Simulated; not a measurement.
# Br2F8Rb2, r2SCAN: a self-consistent calculation at fixed positions

Program: an electronic-structure code (development build), plane waves with its own PAW datasets. The cell is strained, with displaced atoms. It was generated, and needn't be a real material.

## Input

Lengths are in Å, energies in eV and positions fractional. Keys for the starting density, mixing and convergence are left out.

```yaml
crystal:
  lattice:
    - [-0.005816, 6.579586, -0.000653]
    - [6.569234, -0.005816, -0.009585]
    - [3.290378, 3.287476, -5.952497]
  atoms:
    - { symbol: Br, position: [0.49906, 0.000436, 0.002164] }
    - { symbol: Br, position: [0.001868, 0.491324, 0.002683] }
    - { symbol: F, position: [0.7618, 0.25532, 0.766837] }
    - { symbol: F, position: [0.265331, 0.467405, 0.77547] }
    - { symbol: F, position: [0.478661, 0.980047, 0.760142] }
    - { symbol: F, position: [0.978282, 0.768642, 0.750013] }
    - { symbol: F, position: [0.73265, 0.539909, 0.231742] }
    - { symbol: F, position: [0.226594, 0.737733, 0.226458] }
    - { symbol: F, position: [0.027214, 0.24037, 0.239122] }
    - { symbol: F, position: [0.54031, 0.044287, 0.221889] }
    - { symbol: Rb, position: [0.000229, 0.006033, 0.002235] }
    - { symbol: Rb, position: [0.505889, 0.509214, 0.003401] }
kpoints:
  mp_grid: { grid: [3, 3, 3], shift: [0.0, 0.0, 0.0] }
magnetization:
  spin_polarized: false
scf:
  occupations: { method: fermi_dirac }
  lower_state_search: "off"
hamiltonian:
  pseudopotentials: { kind: paw }
  xc: r2scan
basis:
  ecutwfc: 500
```

## Result

- Free energy: -18615.5755 eV per cell, -1551.2980 eV per atom (its zero depends on the PAW datasets)
- Energy extrapolated to zero smearing: -18615.5755 eV per cell
- Valence electrons: 88
- k-points at the start of the run: 14
- Spin: not polarised

Electrons near each atom are the smooth valence density's integral over a sphere (radii in Å: Br 1.40, F 0.96, Rb 1.40). The spheres may overlap, only waves up to 11 Å⁻¹ are summed, and the values aren't ionic charges.

| Atom | Electrons |
|---|---|
| Br 1 | 6.47 |
| Br 2 | 6.36 |
| F 3 | 6.67 |
| F 4 | 6.67 |
| F 5 | 6.66 |
| F 6 | 6.63 |
| F 7 | 6.64 |
| F 8 | 6.66 |
| F 9 | 6.66 |
| F 10 | 6.67 |
| Rb 11 | 7.49 |
| Rb 12 | 7.49 |

Long-wave Fourier components of the smooth valence density, as its integral over the cell times exp(-iG·r), in electrons:

| h k l | d, Å | Re | Im |
|---|---|---|---|
| 0 0 1 | 5.947 | 29.9 | -0.29 |
| 1 0 1 | 5.758 | -0.60 | -0.74 |
| 0 1 1 | 5.758 | 0.00 | 0.43 |
| 1 0 0 | 5.757 | 0.23 | 0.78 |
| 0 1 0 | 5.743 | 0.50 | -0.81 |
| 1 -1 0 | 4.653 | -14.7 | 0.26 |
| 1 1 1 | 4.645 | -14.8 | -0.48 |
| 1 -1 -1 | 3.668 | 1.57 | 1.50 |
| 1 1 2 | 3.665 | 2.61 | -2.29 |
| 1 -1 1 | 3.661 | 0.90 | 0.70 |
| 1 1 0 | 3.657 | 2.09 | 1.40 |
| 0 1 2 | 3.399 | 1.69 | -1.12 |
| 1 0 2 | 3.396 | 0.19 | -0.31 |
| 1 0 -1 | 3.396 | -1.38 | 0.20 |

This state isn't known to be the ground state.
